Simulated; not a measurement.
# Cs2H2, a composed functional: a self-consistent calculation at fixed positions

Program: an electronic-structure code (development build), plane waves with its own PAW datasets. The cell is strained, with displaced atoms. It was generated, and needn't be a real material.

## Input

Lengths are in Å, energies in eV and positions fractional. Keys for the starting density, mixing and convergence are left out.

```yaml
crystal:
  lattice:
    - [-6.517413, 3.232449, 3.292977]
    - [3.16404, -0.063117, 3.166761]
    - [3.176676, 3.144141, -0.075753]
  atoms:
    - { symbol: Cs, position: [0.033919, 0.964484, 0.048474] }
    - { symbol: Cs, position: [0.498453, 0.516059, 0.511529] }
    - { symbol: H, position: [0.238421, 0.724323, 0.727676] }
    - { symbol: H, position: [0.738111, 0.246647, 0.22184] }
kpoints:
  mp_grid: { grid: [2, 3, 3], shift: [0, 0, 0] }
magnetization:
  spin_polarized: false
scf:
  occupations: { method: fermi_dirac }
hamiltonian:
  pseudopotentials: { kind: paw }
  xc:
    exchange: pbe
    correlation: pbe
    exx: [{ coeff: 0.199, omega: 1.077 }, { coeff: 0.056 }]
basis:
  ecutwfc: 420
```

## Result

The hybrid ran on the mesh above. Its free energy and density were then corrected to a 3×5×5 mesh, by adding the change that a PBE run showed between the two meshes.

- Free energy: -11380.2621 eV per cell, -2845.0655 eV per atom (its zero depends on the PAW datasets)
- Valence electrons: 20
- k-points at the start of the run: 10
- Spin: not polarised

Electrons near each atom are the smooth valence density's integral over a sphere (radii in Å: Cs 1.40, H 0.66). The spheres may overlap, only waves up to 11 Å⁻¹ are summed, and the values aren't ionic charges.

| Atom | Electrons |
|---|---|
| Cs 1 | 6.69 |
| Cs 2 | 6.69 |
| H 3 | 0.60 |
| H 4 | 0.58 |

Long-wave Fourier components of the smooth valence density, as its integral over the cell times exp(-iG·r), in electrons:

| h k l | d, Å | Re | Im |
|---|---|---|---|
| 1 0 0 | 7.496 | -0.17 | -1.58 |
| 0 1 0 | 3.867 | -0.24 | 1.43 |
| 0 0 1 | 3.846 | -0.15 | -1.00 |
| 1 -1 -1 | 3.808 | 0.14 | -1.39 |
| 2 0 0 | 3.748 | 6.22 | -1.97 |
| 1 0 -1 | 3.728 | 6.51 | 0.90 |
| 1 -1 0 | 3.710 | 6.07 | -1.28 |
| 0 1 1 | 3.613 | 6.23 | -1.51 |
| 1 1 0 | 3.216 | 8.70 | 0.02 |
| 2 -1 -1 | 3.213 | 8.44 | -0.69 |
| 1 0 1 | 3.181 | 8.09 | -1.46 |
| 2 0 -1 | 2.989 | -0.04 | -0.64 |
| 2 -1 0 | 2.961 | -0.45 | -2.10 |
| 1 1 1 | 2.888 | -0.16 | -0.37 |

This state isn't known to be the ground state.
